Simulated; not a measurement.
# CB2TbNi2, r2SCAN: a self-consistent calculation at fixed positions

Program: an electronic-structure code (development build), plane waves with its own PAW datasets. The cell is strained, with displaced atoms. It was generated, and needn't be a real material.

## Input

Lengths are in Å, energies in eV and positions fractional. Keys for the starting density, mixing and convergence are left out.

```yaml
crystal:
  lattice:
    - [0.048838, 3.427608, -0.085591]
    - [3.400729, 0.048838, 0.178904]
    - [1.461326, 1.864266, -5.053688]
  atoms:
    - { symbol: C, position: [0.012297, 0.006881, 0.002234] }
    - { symbol: B, position: [0.127261, 0.126588, 0.724842] }
    - { symbol: B, position: [0.865617, 0.854551, 0.284218] }
    - { symbol: Tb, position: [0.514855, 0.496409, 0.989285] }
    - { symbol: Ni, position: [0.754743, 0.238615, 0.500384] }
    - { symbol: Ni, position: [0.271382, 0.756555, 0.505617] }
kpoints:
  mp_grid: { grid: [6, 5, 4], shift: [0.0, 0.5, 0.5] }
magnetization:
  spin_polarized: false
scf:
  occupations: { method: fermi_dirac }
  lower_state_search: standard
hamiltonian:
  pseudopotentials: { kind: paw }
  xc: r2scan
basis:
  ecutwfc: 500
```

## Result

- Free energy: -22209.0110 eV per cell, -3701.5018 eV per atom (its zero depends on the PAW datasets)
- Energy extrapolated to zero smearing: -22208.9520 eV per cell
- Valence electrons: 65
- k-points at the start of the run: 60
- Spin: not polarised

Electrons near each atom are the smooth valence density's integral over a sphere (radii in Å: C 1.06, B 1.15, Tb 1.40, Ni 1.38). The spheres may overlap, only waves up to 11 Å⁻¹ are summed, and the values aren't ionic charges.

| Atom | Electrons |
|---|---|
| C 1 | 4.53 |
| B 2 | 3.78 |
| B 3 | 3.70 |
| Tb 4 | 17.12 |
| Ni 5 | 18.48 |
| Ni 6 | 18.51 |

Long-wave Fourier components of the smooth valence density, as its integral over the cell times exp(-iG·r), in electrons:

| h k l | d, Å | Re | Im |
|---|---|---|---|
| 0 0 1 | 5.074 | -14.3 | 1.65 |
| 0 1 0 | 3.318 | -6.05 | -0.25 |
| 1 0 1 | 3.296 | -5.91 | -0.12 |
| 1 0 0 | 3.194 | -8.87 | 1.10 |
| 0 1 1 | 3.115 | -9.54 | -1.15 |
| 0 0 2 | 2.537 | 34.9 | 0.47 |
| 0 1 -1 | 2.530 | -10.8 | 0.18 |
| 1 0 2 | 2.471 | -11.7 | -0.30 |
| 1 1 1 | 2.447 | -10.5 | 1.90 |
| 1 -1 0 | 2.369 | -10.8 | 1.11 |
| 1 0 -1 | 2.346 | -7.95 | 1.21 |
| 0 1 2 | 2.276 | -6.45 | -1.57 |
| 1 -1 1 | 2.243 | 32.9 | -3.14 |
| 1 1 0 | 2.239 | 32.9 | -2.38 |

This state isn't known to be the ground state.
